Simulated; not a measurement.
# Co, PBE +U with spin-orbit coupling: a self-consistent calculation at fixed positions

Program: an electronic-structure code (development build), plane waves with its own PAW datasets. The cell is a known structure type with other elements put in, then strained and with its atoms displaced. It was generated, and needn't be a real material.

## Input

Lengths are in Å, energies in eV and positions fractional. Keys for the starting density, mixing and convergence are left out.

```yaml
crystal:
  lattice:
    - [0.013669, 1.722505, 1.770415]
    - [1.787146, 0.019007, 1.765077]
    - [1.794703, 1.724724, 0.01145]
  atoms:
    - { symbol: Co, position: [0.05944, 0.975734, 0.983169], spin: 3, spin_axis: [-0.7375, -0.60827, 0.29344] }
kpoints:
  mp_grid: { grid: [9, 9, 9], shift: [0.0, 0.5, 0.5] }
magnetization:
  noncollinear: true
  spin_orbit: true
scf:
  occupations: { method: cold, width: 0.0106 }
hamiltonian:
  pseudopotentials: { kind: paw_fr }
  xc: pbe
  hubbard:
    projectors: all-electron-ortho-atomic
    sites: [{ species: Co, l: d, u_eff: 4.05 }]
basis:
  ecutwfc: 420
```

## Result

- Free energy: -5124.0107 eV per cell, -5124.0107 eV per atom (its zero depends on the PAW datasets)
- Energy extrapolated to zero smearing: -5124.0107 eV per cell
- Valence electrons: 17
- k-points at the start of the run: 365
- Spin: spinor wavefunctions
- Total spin moment of the cell: about (0.0, -1.1, -1.5) μB

Electrons near each atom are the smooth valence density's integral over a sphere (radii in Å: Co 1.39). The spheres may overlap, only waves up to 11 Å⁻¹ are summed, and the values aren't ionic charges. The spin moments are the program's own, under a smooth weight round each atom that overlaps its neighbours', so an atom can show some of a neighbour's spin and they needn't add up to the total.

| Atom | Electrons | Spin moment (x, y, z), μB |
|---|---|---|
| Co 1 | 17.14 | -0.01, -1.06, -1.47 |

Eigenvalues of the Hubbard occupation matrices (spin and orbital together):

- Co 1 3d: 0.15 0.16 0.86 0.87 0.91 0.96 0.96 0.97 0.98 0.98

Long-wave Fourier components of the smooth valence density, as its integral over the cell times exp(-iG·r), in electrons:

| h k l | d, Å | Re | Im |
|---|---|---|---|
| 1 1 1 | 2.041 | 9.67 | -1.12 |
| 0 0 1 | 2.023 | 9.61 | 1.02 |
| 1 0 0 | 2.020 | 8.98 | -3.52 |
| 0 1 0 | 2.011 | 9.50 | 1.46 |
| 0 1 1 | 1.784 | 8.30 | 2.19 |
| 1 1 0 | 1.762 | 8.28 | -1.86 |
| 1 0 1 | 1.714 | 7.94 | -2.18 |
| 1 2 1 | 1.256 | 5.50 | 0.20 |
| 1 0 -1 | 1.252 | 4.89 | -2.54 |
| 1 1 2 | 1.244 | 5.42 | -0.05 |
| 2 1 1 | 1.234 | 4.73 | -2.52 |
| 1 -1 0 | 1.229 | 4.63 | -2.69 |
| 0 1 -1 | 1.223 | 5.29 | 0.25 |
| 1 2 2 | 1.076 | 4.05 | 0.58 |

This state isn't known to be the ground state.
